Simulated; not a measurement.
# RbCo2In8, PBE: a self-consistent calculation at fixed positions

Program: an electronic-structure code (development build), plane waves with its own PAW datasets. The cell is a crystal's, with a point defect. It was generated, and needn't be a real material.

## Input

Lengths are in Å, energies in eV and positions fractional. Keys for the starting density, mixing and convergence are left out.

```yaml
crystal:
  lattice:
    - [4.455099, 7.761076, -0.029148]
    - [-4.496736, 7.785115, 0.00534]
    - [-0.016619, -0.006624, 4.360445]
  atoms:
    - { symbol: Rb, position: [0.019301, 0.999241, 0.949416] }
    - { symbol: Co, position: [0.337106, 0.315907, 0.995833] }
    - { symbol: Co, position: [0.658263, 0.660238, 0.996614] }
    - { symbol: In, position: [0.191896, 0.20656, 0.511343] }
    - { symbol: In, position: [0.784464, 0.398651, 0.506004] }
    - { symbol: In, position: [0.588225, 0.212383, 0.470387] }
    - { symbol: In, position: [0.222202, 0.562773, 0.46905] }
    - { symbol: In, position: [0.426158, 0.797267, 0.496126] }
    - { symbol: In, position: [0.005492, 0.499134, 0.009815] }
    - { symbol: In, position: [0.481267, 0.513549, 0.01416] }
    - { symbol: In, position: [0.499532, 0.009007, 0.97842] }
kpoints:
  mp_grid: { grid: [3, 3, 4], shift: [0.0, 0.5, 0.0] }
magnetization:
  spin_polarized: false
scf:
  occupations: { method: fermi_dirac }
  lower_state_search: "off"
hamiltonian:
  pseudopotentials: { kind: paw }
  xc: pbe
basis:
  ecutwfc: 420
```

## Result

- Free energy: -58301.4589 eV per cell, -5300.1326 eV per atom (its zero depends on the PAW datasets)
- Energy extrapolated to zero smearing: -58301.3212 eV per cell
- Valence electrons: 147
- k-points at the start of the run: 19
- Spin: not polarised

Electrons near each atom are the smooth valence density's integral over a sphere (radii in Å: Rb 1.40, Co 1.39, In 1.40). The spheres may overlap, only waves up to 11 Å⁻¹ are summed, and the values aren't ionic charges.

| Atom | Electrons |
|---|---|
| Rb 1 | 7.46 |
| Co 2 | 16.65 |
| Co 3 | 16.41 |
| In 4 | 11.41 |
| In 5 | 11.38 |
| In 6 | 11.41 |
| In 7 | 11.43 |
| In 8 | 11.40 |
| In 9 | 11.46 |
| In 10 | 11.55 |
| In 11 | 11.52 |

Long-wave Fourier components of the smooth valence density, as its integral over the cell times exp(-iG·r), in electrons:

| h k l | d, Å | Re | Im |
|---|---|---|---|
| 0 1 0 | 7.776 | -30.2 | -14.8 |
| 1 1 0 | 7.773 | -16.6 | -7.71 |
| 1 0 0 | 7.739 | -33.1 | -13.2 |
| 1 2 0 | 4.495 | 22.8 | 6.21 |
| 1 -1 0 | 4.476 | 8.55 | 2.18 |
| 2 1 0 | 4.474 | 23.2 | 8.71 |
| 0 0 1 | 4.360 | 15.6 | -0.46 |
| 0 2 0 | 3.888 | 2.45 | -6.36 |
| 2 2 0 | 3.886 | -9.17 | 3.48 |
| 2 0 0 | 3.870 | 5.87 | -6.33 |
| 1 0 -1 | 3.812 | -9.45 | 3.50 |
| 0 1 1 | 3.812 | -8.59 | 14.8 |
| 1 1 -1 | 3.808 | -24.4 | 6.11 |
| 1 1 1 | 3.798 | -16.6 | 3.20 |

This state isn't known to be the ground state.
